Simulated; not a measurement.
# Ag2Ga2Se4, a composed functional: a self-consistent calculation at fixed positions

Program: an electronic-structure code (development build), plane waves with its own PAW datasets. The cell is strained, with displaced atoms. It was generated, and needn't be a real material.

## Input

Lengths are in Å, energies in eV and positions fractional. Keys for the starting density, mixing and convergence are left out.

```yaml
crystal:
  lattice:
    - [0.000948, 6.089887, 0.034323]
    - [6.178211, 0.000948, -0.024947]
    - [3.112234, 3.014248, -5.543475]
  atoms:
    - { symbol: Ag, position: [0.987047, 0.054282, 0.979726] }
    - { symbol: Ag, position: [0.736334, 0.294621, 0.504807] }
    - { symbol: Ga, position: [0.517759, 0.521253, 0.000308] }
    - { symbol: Ga, position: [0.308814, 0.768439, 0.475195] }
    - { symbol: Se, position: [0.358641, 0.440103, 0.800563] }
    - { symbol: Se, position: [0.563351, 0.109965, 0.26788] }
    - { symbol: Se, position: [0.911327, 0.854042, 0.740179] }
    - { symbol: Se, position: [0.12562, 0.599779, 0.284161] }
kpoints:
  mp_grid: { grid: [2, 2, 2], shift: [0, 0, 0] }
magnetization:
  spin_polarized: false
scf:
  occupations: { method: methfessel_paxton, width: 0.1384 }
hamiltonian:
  pseudopotentials: { kind: paw }
  xc:
    exchange: pbe
    correlation: pbe
    exx: { coeff: 0.442, omega: 0.15 }
basis:
  ecutwfc: 420
```

## Result

The hybrid ran on the mesh above. Its free energy and density were then corrected to a 4×4×3 mesh, by adding the change that a PBE run showed between the two meshes.

- Free energy: -44650.7334 eV per cell, -5581.3417 eV per atom (its zero depends on the PAW datasets)
- Valence electrons: 128
- k-points at the start of the run: 8
- Spin: not polarised

Electrons near each atom are the smooth valence density's integral over a sphere (radii in Å: Ag 1.40, Ga 1.40, Se 1.40). The spheres may overlap, only waves up to 11 Å⁻¹ are summed, and the values aren't ionic charges.

| Atom | Electrons |
|---|---|
| Ag 1 | 17.98 |
| Ag 2 | 18.00 |
| Ga 3 | 12.04 |
| Ga 4 | 12.28 |
| Se 5 | 15.23 |
| Se 6 | 15.36 |
| Se 7 | 15.04 |
| Se 8 | 15.08 |

Long-wave Fourier components of the smooth valence density, as the integral over the cell of the density times exp(-iG·r), in electrons:

| h k l | d, Å | Re | Im |
|---|---|---|---|
| 0 0 1 | 5.548 | -1.04 | 0.56 |
| 0 1 1 | 5.417 | 0.08 | -4.01 |
| 0 1 0 | 5.379 | -3.83 | -3.46 |
| 1 0 0 | 5.364 | -0.01 | 0.59 |
| 1 0 1 | 5.313 | 2.71 | 3.43 |
| 1 1 1 | 4.338 | 2.09 | 14.3 |
| 1 -1 0 | 4.336 | -1.80 | 3.83 |
| 1 -1 -1 | 3.439 | 53.5 | -35.7 |
| 1 1 0 | 3.421 | 42.0 | 32.2 |
| 1 1 2 | 3.413 | 36.3 | -49.0 |
| 1 -1 1 | 3.394 | 47.1 | 56.2 |
| 0 1 2 | 3.185 | 1.71 | -16.8 |
| 1 0 -1 | 3.177 | 8.05 | -12.0 |
| 0 1 -1 | 3.162 | 6.38 | -0.28 |

This state isn't known to be the ground state.
